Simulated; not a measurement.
# Ga6B6, r2SCAN: a self-consistent calculation at fixed positions

Program: an electronic-structure code (development build), plane waves with its own PAW datasets. The cell is a known structure type with other elements put in, then strained and with its atoms displaced. It was generated, and needn't be a real material.

## Input

Lengths are in Å, energies in eV and positions fractional. Keys for the starting density, mixing and convergence are left out.

```yaml
crystal:
  lattice:
    - [-0.054407, 3.141251, 0.019894]
    - [6.868427, -1.686752, -0.056755]
    - [-1.995809, -0.014614, -7.812756]
  atoms:
    - { symbol: Ga, position: [0.48695, 0.909781, 0.155906] }
    - { symbol: Ga, position: [0.485149, 0.096696, 0.84793] }
    - { symbol: Ga, position: [0.14577, 0.316549, 0.555014] }
    - { symbol: Ga, position: [0.832957, 0.677518, 0.446038] }
    - { symbol: B, position: [0.777211, 0.53147, 0.20906] }
    - { symbol: B, position: [0.270272, 0.445828, 0.781826] }
    - { symbol: B, position: [0.514413, 0.879969, 0.422726] }
    - { symbol: B, position: [0.568511, 0.133036, 0.569739] }
    - { symbol: Ga, position: [0.132468, 0.302921, 0.182352] }
    - { symbol: Ga, position: [0.828319, 0.693781, 0.856513] }
    - { symbol: B, position: [0.947894, 0.71948, 0.064767] }
    - { symbol: B, position: [0.991133, 0.229695, 0.905372] }
kpoints:
  mp_grid: { grid: [6, 3, 3], shift: [0.5, 0.0, 0.5] }
magnetization:
  spin_polarized: false
scf:
  occupations: { method: fermi_dirac, width: 0.0121 }
  lower_state_search: "off"
hamiltonian:
  pseudopotentials: { kind: paw }
  xc: r2scan
basis:
  ecutwfc: 500
```

## Result

- Free energy: -23663.9771 eV per cell, -1971.9981 eV per atom (its zero depends on the PAW datasets)
- Energy extrapolated to zero smearing: -23663.9760 eV per cell
- Valence electrons: 96
- k-points at the start of the run: 27
- Spin: not polarised

Electrons near each atom are the smooth valence density's integral over a sphere (radii in Å: Ga 1.40, B 1.15). The spheres may overlap, only waves up to 11 Å⁻¹ are summed, and the values aren't ionic charges.

| Atom | Electrons |
|---|---|
| Ga 1 | 12.30 |
| Ga 2 | 12.76 |
| Ga 3 | 12.63 |
| Ga 4 | 12.37 |
| B 5 | 2.73 |
| B 6 | 2.76 |
| B 7 | 2.71 |
| B 8 | 2.76 |
| Ga 9 | 12.16 |
| Ga 10 | 12.56 |
| B 11 | 3.32 |
| B 12 | 3.30 |

Long-wave Fourier components of the smooth valence density, as its integral over the cell times exp(-iG·r), in electrons:

| h k l | d, Å | Re | Im |
|---|---|---|---|
| 0 0 1 | 7.826 | 4.57 | -1.28 |
| 0 1 0 | 6.637 | 0.23 | -1.22 |
| 0 1 -1 | 5.798 | 7.45 | 1.98 |
| 0 1 1 | 4.549 | 15.0 | 2.50 |
| 0 0 2 | 3.913 | 0.45 | 2.64 |
| 0 1 -2 | 3.795 | 11.0 | 4.92 |
| 0 2 -1 | 3.360 | -13.7 | -1.89 |
| 0 2 0 | 3.318 | -20.2 | -1.74 |
| 1 -1 0 | 3.080 | 3.67 | 0.40 |
| 0 1 2 | 3.063 | -19.9 | 3.77 |
| 1 0 0 | 3.031 | 2.69 | 1.70 |
| 1 -1 1 | 2.910 | 2.94 | -1.05 |
| 0 2 -2 | 2.899 | -39.8 | -1.98 |
| 1 0 -1 | 2.892 | -4.98 | 2.27 |

This state isn't known to be the ground state.
